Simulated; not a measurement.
# Ga2O6La2, a composed functional: a self-consistent calculation at fixed positions

Program: an electronic-structure code (development build), plane waves with its own PAW datasets. The cell matches entry 1521187 of the Crystallography Open Database, at 1.022 times its volume per atom.

## Input

Lengths are in Å, energies in eV and positions fractional. Keys for the starting density, mixing and convergence are left out.

```yaml
crystal:
  lattice:
    - [2.791735, 1.611811, 4.510372]
    - [-2.791735, 1.611811, 4.510372]
    - [0.0, -3.223613, 4.510372]
  atoms:
    - { symbol: Ga, position: [0.0, 0.0, 0.0] }
    - { symbol: Ga, position: [0.5, 0.5, 0.5] }
    - { symbol: O, position: [0.8048, 0.6952, 0.25] }
    - { symbol: O, position: [0.25, 0.8048, 0.6952] }
    - { symbol: O, position: [0.6952, 0.25, 0.8048] }
    - { symbol: O, position: [0.1952, 0.3048, 0.75] }
    - { symbol: O, position: [0.75, 0.1952, 0.3048] }
    - { symbol: O, position: [0.3048, 0.75, 0.1952] }
    - { symbol: La, position: [0.25, 0.25, 0.25] }
    - { symbol: La, position: [0.75, 0.75, 0.75] }
kpoints:
  mp_grid: { grid: [2, 2, 2], shift: [0, 0, 0] }
magnetization:
  spin_polarized: false
scf:
  occupations: { method: cold, width: 0.1835 }
hamiltonian:
  pseudopotentials: { kind: paw }
  xc:
    exchange: pbe
    correlation: pbe
    exx: { coeff: 0.44, omega: 0.119 }
basis:
  ecutwfc: 420
```

## Result

The hybrid ran on the mesh above. Its free energy and density were then corrected to a 4×4×4 mesh, by adding the change that a PBE run showed between the two meshes.

- Free energy: -23499.9155 eV per cell, -2349.9915 eV per atom (its zero depends on the PAW datasets)
- Valence electrons: 84
- k-points at the start of the run: 4
- Spin: not polarised

Electrons near each atom are the smooth valence density's integral over a sphere (radii in Å: Ga 1.40, O 0.95, La 1.40). The spheres may overlap, only waves up to 11 Å⁻¹ are summed, and the values aren't ionic charges.

| Atom | Electrons |
|---|---|
| Ga 1 | 12.85 |
| Ga 2 | 12.85 |
| O 3 | 5.79 |
| O 4 | 5.79 |
| O 5 | 5.79 |
| O 6 | 5.79 |
| O 7 | 5.79 |
| O 8 | 5.79 |
| La 9 | 8.02 |
| La 10 | 8.02 |

Long-wave Fourier components of the smooth valence density, as its integral over the cell times exp(-iG·r), in electrons:

| h k l | d, Å | Re | Im |
|---|---|---|---|
| 1 1 0 | 3.934 | 18.0 | 0.00 |
| 0 1 1 | 3.934 | 18.0 | 0.00 |
| 1 0 1 | 3.934 | 18.0 | 0.00 |
| 0 1 -1 | 2.792 | 14.5 | 0.00 |
| 1 0 -1 | 2.792 | 14.5 | 0.00 |
| 1 -1 0 | 2.792 | 14.5 | 0.00 |
| 1 1 2 | 2.772 | 16.4 | 0.00 |
| 1 2 1 | 2.772 | 16.4 | 0.00 |
| 2 1 1 | 2.772 | 16.4 | 0.00 |
| 0 1 2 | 2.374 | 9.95 | 0.00 |
| 0 2 1 | 2.374 | -9.95 | 0.00 |
| 1 0 2 | 2.374 | -9.95 | 0.00 |
| 1 2 0 | 2.374 | 9.95 | 0.00 |
| 2 0 1 | 2.374 | 9.95 | 0.00 |

This state isn't known to be the ground state.
